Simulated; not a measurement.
# SnP2, ωPBEh: a self-consistent calculation at fixed positions

Program: an electronic-structure code (development build), plane waves with its own PAW datasets. The cell is a known structure type with other elements put in, then strained and with its atoms displaced. It was generated, and needn't be a real material.

## Input

Lengths are in Å, energies in eV and positions fractional. Keys for the starting density, mixing and convergence are left out.

```yaml
crystal:
  lattice:
    - [0.10736, 3.21, 3.292327]
    - [3.104982, 0.160596, 3.239092]
    - [3.194559, 3.246343, 0.071018]
  atoms:
    - { symbol: Sn, position: [0.055724, 0.999258, 0.927205] }
    - { symbol: P, position: [0.257993, 0.226596, 0.21866] }
    - { symbol: P, position: [0.76821, 0.753308, 0.744953] }
kpoints:
  mp_grid: { grid: [3, 3, 3], shift: [0, 0, 0] }
magnetization:
  spin_polarized: false
scf:
  occupations: { method: fermi_dirac, width: 0.0339 }
hamiltonian:
  pseudopotentials: { kind: paw }
  xc: wpbeh
basis:
  ecutwfc: 420
```

## Result

The hybrid ran on the mesh above. Its free energy and density were then corrected to a 5×5×5 mesh, by adding the change that a PBE run showed between the two meshes.

- Free energy: -7536.1964 eV per cell, -2512.0655 eV per atom (its zero depends on the PAW datasets)
- Valence electrons: 24
- k-points at the start of the run: 14
- Spin: not polarised

Electrons near each atom are the smooth valence density's integral over a sphere (radii in Å: Sn 1.40, P 1.39). The spheres may overlap, only waves up to 11 Å⁻¹ are summed, and the values aren't ionic charges.

| Atom | Electrons |
|---|---|
| Sn 1 | 12.30 |
| P 2 | 4.29 |
| P 3 | 4.31 |

Long-wave Fourier components of the smooth valence density, as its integral over the cell times exp(-iG·r), in electrons:

| h k l | d, Å | Re | Im |
|---|---|---|---|
| 1 1 1 | 3.776 | 8.54 | 0.97 |
| 0 0 1 | 3.668 | 8.87 | 4.19 |
| 1 0 0 | 3.604 | 8.91 | -3.19 |
| 0 1 0 | 3.526 | 9.57 | 0.07 |
| 1 1 0 | 3.228 | 4.13 | -2.85 |
| 1 0 1 | 3.141 | 4.60 | 0.79 |
| 0 1 1 | 3.091 | 3.83 | 3.08 |
| 2 1 1 | 2.296 | 7.41 | -1.46 |
| 1 1 2 | 2.276 | 6.47 | 3.60 |
| 1 2 1 | 2.237 | 7.16 | 0.89 |
| 1 0 -1 | 2.229 | 5.37 | -4.60 |
| 0 1 -1 | 2.209 | 6.49 | -2.66 |
| 1 -1 0 | 2.137 | 6.33 | -2.13 |
| 2 2 1 | 1.969 | 5.04 | -1.22 |

This state isn't known to be the ground state.
